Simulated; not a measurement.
# CeCo3B2, r2SCAN: a self-consistent calculation at fixed positions

Program: an electronic-structure code (development build), plane waves with its own PAW datasets. The cell is a known structure type with other elements put in, at an estimated volume. It was generated, and needn't be a real material.

## Input

Lengths are in Å, energies in eV and positions fractional. Keys for the starting density, mixing and convergence are left out.

```yaml
crystal:
  lattice:
    - [5.23083992, 0.0, 0.0]
    - [-2.61541996, 4.5300422, 0.0]
    - [0.0, 0.0, 3.18515235]
  atoms:
    - { symbol: Ce, position: [0.0, 0.0, 0.0] }
    - { symbol: Co, position: [0.5, 0.0, 0.5] }
    - { symbol: Co, position: [0.5, 0.5, 0.5] }
    - { symbol: Co, position: [0.0, 0.5, 0.5] }
    - { symbol: B, position: [0.3333, 0.6667, 0.0] }
    - { symbol: B, position: [0.6666, 0.3333, 0.0] }
kpoints:
  mp_grid: { grid: [4, 4, 6], shift: [0.0, 0.0, 0.5] }
magnetization:
  spin_polarized: false
scf:
  occupations: { method: fermi_dirac }
  lower_state_search: "off"
hamiltonian:
  pseudopotentials: { kind: paw }
  xc: r2scan
basis:
  ecutwfc: 500
```

## Result

- Free energy: -22298.8682 eV per cell, -3716.4780 eV per atom (its zero depends on the PAW datasets)
- Energy extrapolated to zero smearing: -22298.7901 eV per cell
- Valence electrons: 69
- k-points at the start of the run: 21
- Spin: not polarised

Electrons near each atom are the smooth valence density's integral over a sphere (radii in Å: Ce 1.40, Co 1.39, B 1.15). The spheres may overlap, only waves up to 11 Å⁻¹ are summed, and the values aren't ionic charges.

| Atom | Electrons |
|---|---|
| Ce 1 | 9.44 |
| Co 2 | 17.01 |
| Co 3 | 17.01 |
| Co 4 | 17.01 |
| B 5 | 2.76 |
| B 6 | 2.76 |

Long-wave Fourier components of the smooth valence density, as its integral over the cell times exp(-iG·r), in electrons:

| h k l | d, Å | Re | Im |
|---|---|---|---|
| 0 1 0 | 4.530 | -9.30 | 0.00 |
| 1 0 0 | 4.530 | -9.30 | 0.00 |
| 1 -1 0 | 4.530 | -9.30 | 0.00 |
| 0 0 1 | 3.185 | -31.0 | 0.00 |
| 1 1 0 | 2.615 | -6.30 | 0.00 |
| 1 -2 0 | 2.615 | -6.30 | 0.00 |
| 2 -1 0 | 2.615 | -6.30 | 0.00 |
| 0 1 1 | 2.606 | 14.0 | 0.00 |
| 0 1 -1 | 2.606 | 14.0 | 0.00 |
| 1 0 1 | 2.606 | 14.0 | 0.00 |
| 1 0 -1 | 2.606 | 14.0 | 0.00 |
| 1 -1 1 | 2.606 | 14.0 | 0.00 |
| 1 -1 -1 | 2.606 | 14.0 | 0.00 |
| 0 2 0 | 2.265 | 33.2 | 0.00 |

This state isn't known to be the ground state.
